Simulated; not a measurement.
# CdSi4P2, a composed functional: a self-consistent calculation at fixed positions

Program: an electronic-structure code (development build), plane waves with its own PAW datasets. The cell is a known structure type with other elements put in, at an estimated volume. It was generated, and needn't be a real material.

## Input

Lengths are in Å, energies in eV and positions fractional. Keys for the starting density, mixing and convergence are left out.

```yaml
crystal:
  lattice:
    - [2.681414, 4.644344, 0.0]
    - [-2.681414, 4.644344, 0.0]
    - [-2.681414, 1.548112, 8.49091]
  atoms:
    - { symbol: Cd, position: [0.0, 0.0, 0.0] }
    - { symbol: Si, position: [0.3921, 0.2158, 0.1763] }
    - { symbol: Si, position: [0.6079, 0.7842, 0.8237] }
    - { symbol: P, position: [0.0884, 0.8232, 0.2652] }
    - { symbol: P, position: [0.9116, 0.1768, 0.7348] }
    - { symbol: Si, position: [0.208, 0.584, 0.624] }
    - { symbol: Si, position: [0.792, 0.416, 0.376] }
kpoints:
  mp_grid: { grid: [3, 3, 1], shift: [0, 0, 0] }
magnetization:
  spin_polarized: false
scf:
  occupations: { method: gaussian, width: 0.0151 }
hamiltonian:
  pseudopotentials: { kind: paw }
  xc:
    exchange: pbe
    correlation: pbe
    exx: { coeff: 0.32, omega: 0.186 }
total_charge: -1
basis:
  ecutwfc: 420
```

## Result

The hybrid ran on the mesh above. Its free energy and density were then corrected to a 4×4×2 mesh, by adding the change that a PBE run showed between the two meshes.

- Free energy: -12300.7922 eV per cell, -1757.2560 eV per atom (its zero depends on the PAW datasets)
- Valence electrons: 47
- k-points at the start of the run: 4
- Spin: not polarised

Electrons near each atom are the smooth valence density's integral over a sphere (radii in Å: Cd 1.40, Si 1.40, P 1.39). The spheres may overlap, only waves up to 11 Å⁻¹ are summed, and the values aren't ionic charges.

| Atom | Electrons |
|---|---|
| Cd 1 | 19.04 |
| Si 2 | 2.62 |
| Si 3 | 2.62 |
| P 4 | 4.29 |
| P 5 | 4.29 |
| Si 6 | 2.55 |
| Si 7 | 2.55 |

Long-wave Fourier components of the smooth valence density, as its integral over the cell times exp(-iG·r), in electrons:

| h k l | d, Å | Re | Im |
|---|---|---|---|
| 0 0 1 | 8.491 | 16.2 | 0.00 |
| 0 1 1 | 4.569 | 19.6 | 0.00 |
| 1 0 0 | 4.569 | 19.6 | 0.00 |
| 1 1 0 | 4.569 | 19.6 | 0.00 |
| 0 1 0 | 4.363 | 16.4 | 0.00 |
| 1 0 -1 | 4.363 | 16.4 | 0.00 |
| 1 1 1 | 4.363 | 16.4 | 0.00 |
| 0 0 2 | 4.245 | 7.82 | 0.00 |
| 0 1 2 | 3.752 | 10.7 | 0.00 |
| 1 0 1 | 3.752 | 10.7 | 0.00 |
| 1 1 -1 | 3.752 | 10.7 | 0.00 |
| 0 1 -1 | 3.432 | 15.4 | 0.00 |
| 1 0 -2 | 3.432 | 15.5 | 0.00 |
| 1 1 2 | 3.432 | 15.5 | 0.00 |

This state isn't known to be the ground state.
